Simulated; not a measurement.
# Bi, r2SCAN: a self-consistent calculation at fixed positions

Program: an electronic-structure code (development build), plane waves with its own PAW datasets. The cell is a known structure type with other elements put in, at an estimated volume. It was generated, and needn't be a real material.

## Input

Lengths are in Å, energies in eV and positions fractional. Keys for the starting density, mixing and convergence are left out.

```yaml
crystal:
  lattice:
    - [-2.453185, 2.453185, 2.637777]
    - [2.453185, -2.453185, 2.637777]
    - [2.453185, 2.453185, -2.637777]
  atoms:
    - { symbol: Bi, position: [0.0, 0.0, 0.0] }
kpoints:
  mp_grid: { grid: [5, 5, 5], shift: [0.0, 0.0, 0.0] }
magnetization:
  spin_polarized: false
scf:
  occupations: { method: fermi_dirac, width: 0.0139 }
  lower_state_search: "off"
hamiltonian:
  pseudopotentials: { kind: paw }
  xc: r2scan
basis:
  ecutwfc: 500
```

## Result

- Free energy: -12409.2933 eV per cell, -12409.2933 eV per atom (its zero depends on the PAW datasets)
- Energy extrapolated to zero smearing: -12409.2926 eV per cell
- Valence electrons: 15
- k-points at the start of the run: 18
- Spin: not polarised

Electrons near each atom are the smooth valence density's integral over a sphere (radii in Å: Bi 1.40). The spheres may overlap, only waves up to 11 Å⁻¹ are summed, and the values aren't ionic charges.

| Atom | Electrons |
|---|---|
| Bi 1 | 12.53 |

Long-wave Fourier components of the smooth valence density, as its integral over the cell times exp(-iG·r), in electrons:

| h k l | d, Å | Re | Im |
|---|---|---|---|
| 0 1 0 | 3.593 | 9.22 | 0.00 |
| 0 1 -1 | 3.593 | 9.22 | 0.00 |
| 1 0 0 | 3.593 | 9.22 | 0.00 |
| 1 0 -1 | 3.593 | 9.22 | 0.00 |
| 0 0 1 | 3.469 | 8.96 | 0.00 |
| 1 -1 0 | 3.469 | 8.96 | 0.00 |
| 1 1 -1 | 2.638 | 6.71 | 0.00 |
| 1 -1 1 | 2.453 | 6.15 | 0.00 |
| 1 -1 -1 | 2.453 | 6.15 | 0.00 |
| 0 2 -1 | 2.100 | 4.85 | 0.00 |
| 1 1 0 | 2.100 | 4.85 | 0.00 |
| 1 1 -2 | 2.100 | 4.85 | 0.00 |
| 2 0 -1 | 2.100 | 4.85 | 0.00 |
| 0 1 1 | 2.026 | 4.56 | 0.00 |

This state isn't known to be the ground state.
